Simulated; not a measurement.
# Pd3Tm, ωPBEh: a self-consistent calculation at fixed positions

Program: an electronic-structure code (development build), plane waves with its own PAW datasets. The cell matches entry 1523655 of the Crystallography Open Database, at 1.017 times its volume per atom.

## Input

Lengths are in Å, energies in eV and positions fractional. Keys for the starting density, mixing and convergence are left out.

```yaml
crystal:
  lattice:
    - [4.07040237, 0.0, 0.0]
    - [0.0, 4.07040237, 0.0]
    - [0.0, 0.0, 4.07040237]
  atoms:
    - { symbol: Pd, position: [0.0, 0.5, 0.5], spin: 1.0 }
    - { symbol: Pd, position: [0.5, 0.0, 0.5], spin: -1.0 }
    - { symbol: Pd, position: [0.5, 0.5, 0.0], spin: 1.0 }
    - { symbol: Tm, position: [0.0, 0.0, 0.0], spin: -2.0 }
kpoints:
  mp_grid: { grid: [5, 5, 5], shift: [0, 0, 0] }
magnetization:
  spin_polarized: true
scf:
  occupations: { method: cold, width: 0.0377 }
hamiltonian:
  pseudopotentials: { kind: paw }
  xc: wpbeh
basis:
  ecutwfc: 420
```

## Result

- Free energy: -33824.9539 eV per cell, -8456.2385 eV per atom (its zero depends on the PAW datasets)
- Energy extrapolated to zero smearing: -33824.9543 eV per cell
- Valence electrons: 77
- k-points at the start of the run: 18
- Spin: collinear
- Total spin moment of the cell: about -2.1 μB

Electrons near each atom are the smooth valence density's integral over a sphere (radii in Å: Pd 1.40, Tm 1.40). The spheres may overlap, only waves up to 11 Å⁻¹ are summed, and the values aren't ionic charges. The spin moments are the program's own, from other spheres that don't overlap.

| Atom | Electrons | Spin moment, μB |
|---|---|---|
| Pd 1 | 17.38 | -0.01 |
| Pd 2 | 17.38 | -0.01 |
| Pd 3 | 17.38 | -0.01 |
| Tm 4 | 20.82 | -2.00 |

Long-wave Fourier components of the smooth valence density, as its integral over the cell times exp(-iG·r), in electrons:

| h k l | d, Å | Re | Im |
|---|---|---|---|
| 0 0 1 | 4.070 | 3.89 | 0.00 |
| 0 1 0 | 4.070 | 3.89 | 0.00 |
| 1 0 0 | 4.070 | 3.89 | 0.00 |
| 0 1 1 | 2.878 | 3.86 | 0.00 |
| 0 1 -1 | 2.878 | 3.86 | 0.00 |
| 1 0 1 | 2.878 | 3.86 | 0.00 |
| 1 0 -1 | 2.878 | 3.85 | 0.00 |
| 1 1 0 | 2.878 | 3.86 | 0.00 |
| 1 -1 0 | 2.878 | 3.86 | 0.00 |
| 1 1 1 | 2.350 | 40.8 | 0.00 |
| 1 1 -1 | 2.350 | 40.8 | 0.00 |
| 1 -1 1 | 2.350 | 40.8 | 0.00 |
| 1 -1 -1 | 2.350 | 40.8 | 0.00 |
| 0 0 2 | 2.035 | 34.5 | 0.00 |

This state isn't known to be the ground state. A hybrid can settle in a wrong state on a partly filled d or f shell, so these values are doubtful.
